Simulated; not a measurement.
# H4K2Co2, PBE: a self-consistent calculation at fixed positions

Program: an electronic-structure code (development build), plane waves with its own PAW datasets. The cell is a known structure type with other elements put in, then strained and with its atoms displaced. It was generated, and needn't be a real material.

## Input

Lengths are in Å, energies in eV and positions fractional. Keys for the starting density, mixing and convergence are left out.

```yaml
crystal:
  lattice:
    - [4.648807, -0.037434, 0.06732]
    - [-0.031867, 3.994941, 0.028151]
    - [-0.5466, 0.049777, 6.39649]
  atoms:
    - { symbol: H, position: [0.303954, 0.039092, 0.878676] }
    - { symbol: H, position: [0.714492, 0.551672, 0.115697] }
    - { symbol: H, position: [0.720849, 0.971893, 0.122284] }
    - { symbol: H, position: [0.287794, 0.472867, 0.888654] }
    - { symbol: K, position: [0.235393, 0.234924, 0.299073] }
    - { symbol: K, position: [0.77863, 0.753632, 0.692908] }
    - { symbol: Co, position: [0.288369, 0.252409, 0.783976] }
    - { symbol: Co, position: [0.716577, 0.738067, 0.219512] }
kpoints:
  mp_grid: { grid: [4, 5, 3], shift: [0.0, 0.0, 0.0] }
magnetization:
  spin_polarized: false
scf:
  occupations: { method: fermi_dirac }
  lower_state_search: "off"
hamiltonian:
  pseudopotentials: { kind: paw }
  xc: pbe
basis:
  ecutwfc: 420
```

## Result

- Free energy: -13375.1291 eV per cell, -1671.8911 eV per atom (its zero depends on the PAW datasets)
- Energy extrapolated to zero smearing: -13375.0559 eV per cell
- Valence electrons: 56
- k-points at the start of the run: 31
- Spin: not polarised

Electrons near each atom are the smooth valence density's integral over a sphere (radii in Å: H 0.66, K 1.40, Co 1.39). The spheres may overlap, only waves up to 11 Å⁻¹ are summed, and the values aren't ionic charges.

| Atom | Electrons |
|---|---|
| H 1 | 1.46 |
| H 2 | 1.62 |
| H 3 | 1.18 |
| H 4 | 1.18 |
| K 5 | 7.92 |
| K 6 | 7.92 |
| Co 7 | 17.52 |
| Co 8 | 17.55 |

Long-wave Fourier components of the smooth valence density, as its integral over the cell times exp(-iG·r), in electrons:

| h k l | d, Å | Re | Im |
|---|---|---|---|
| 0 0 1 | 6.403 | 4.31 | -0.22 |
| 1 0 0 | 4.637 | -5.64 | 0.06 |
| 0 1 0 | 3.994 | -0.53 | 0.06 |
| 1 0 -1 | 3.888 | -20.0 | -0.51 |
| 1 0 1 | 3.636 | 15.0 | -0.53 |
| 0 1 1 | 3.411 | 15.9 | -0.14 |
| 0 1 -1 | 3.367 | -16.7 | -0.90 |
| 0 0 2 | 3.202 | -32.1 | 0.09 |
| 1 -1 0 | 3.049 | 36.0 | -1.91 |
| 1 1 0 | 3.004 | -35.1 | -0.18 |
| 1 -1 -1 | 2.816 | -2.88 | 0.53 |
| 1 1 -1 | 2.757 | 5.82 | -0.06 |
| 1 0 -2 | 2.726 | -13.9 | 0.64 |
| 1 -1 1 | 2.693 | 7.29 | -0.44 |

This state isn't known to be the ground state.
